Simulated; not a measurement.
# ScPd, a composed functional: a self-consistent calculation at fixed positions

Program: an electronic-structure code (development build), plane waves with its own PAW datasets. The cell is a known structure type with other elements put in, at an estimated volume. It was generated, and needn't be a real material.

## Input

Lengths are in Å, energies in eV and positions fractional. Keys for the starting density, mixing and convergence are left out.

```yaml
crystal:
  lattice:
    - [0.0, 2.54483897, 2.54483897]
    - [2.54483897, 0.0, 2.54483897]
    - [2.54483897, 2.54483897, 0.0]
  atoms:
    - { symbol: Sc, position: [0.0, 0.0, 0.0] }
    - { symbol: Pd, position: [0.5, 0.5, 0.5], spin: 1.0 }
kpoints:
  mp_grid: { grid: [4, 4, 4], shift: [0, 0, 0] }
magnetization:
  spin_polarized: true
scf:
  occupations: { method: gaussian, width: 0.0172 }
hamiltonian:
  pseudopotentials: { kind: paw }
  xc:
    exchange: pbe
    correlation: pbe
    exx: { coeff: 0.361, omega: 0.269 }
basis:
  ecutwfc: 420
```

## Result

The hybrid ran on the mesh above. Its free energy and density were then corrected to a 6×6×6 mesh, by adding the change that a PBE run showed between the two meshes.

- Free energy: -9113.4174 eV per cell, -4556.7087 eV per atom (its zero depends on the PAW datasets)
- Valence electrons: 29
- Spin: collinear
- Total spin moment of the cell: about 0.0 μB

Electrons near each atom are the smooth valence density's integral over a sphere (radii in Å: Sc 1.40, Pd 1.40). The spheres may overlap, only waves up to 11 Å⁻¹ are summed, and the values aren't ionic charges. The spin moments are the program's own, from other spheres that don't overlap.

| Atom | Electrons | Spin moment, μB |
|---|---|---|
| Sc 1 | 9.87 | 0.01 |
| Pd 2 | 17.75 | 0.00 |

Long-wave Fourier components of the smooth valence density, as the integral over the cell of the density times exp(-iG·r), in electrons:

| h k l | d, Å | Re | Im |
|---|---|---|---|
| 0 1 0 | 2.938 | -5.36 | 0.00 |
| 1 0 0 | 2.938 | -5.37 | 0.00 |
| 1 1 1 | 2.938 | -5.37 | 0.00 |
| 0 0 1 | 2.938 | -5.36 | 0.00 |
| 0 1 1 | 2.545 | 15.4 | 0.00 |
| 1 0 1 | 2.545 | 15.4 | 0.00 |
| 1 1 0 | 2.545 | 15.4 | 0.00 |
| 1 -1 0 | 1.800 | 9.66 | 0.00 |
| 1 2 1 | 1.800 | 9.66 | 0.00 |
| 2 1 1 | 1.800 | 9.66 | 0.00 |
| 0 1 -1 | 1.800 | 9.67 | 0.00 |
| 1 0 -1 | 1.800 | 9.66 | 0.00 |
| 1 1 2 | 1.800 | 9.66 | 0.00 |
| 0 2 1 | 1.535 | -1.89 | 0.00 |

This state isn't known to be the ground state. The atoms' spin moments are those before the correction to the finer mesh.
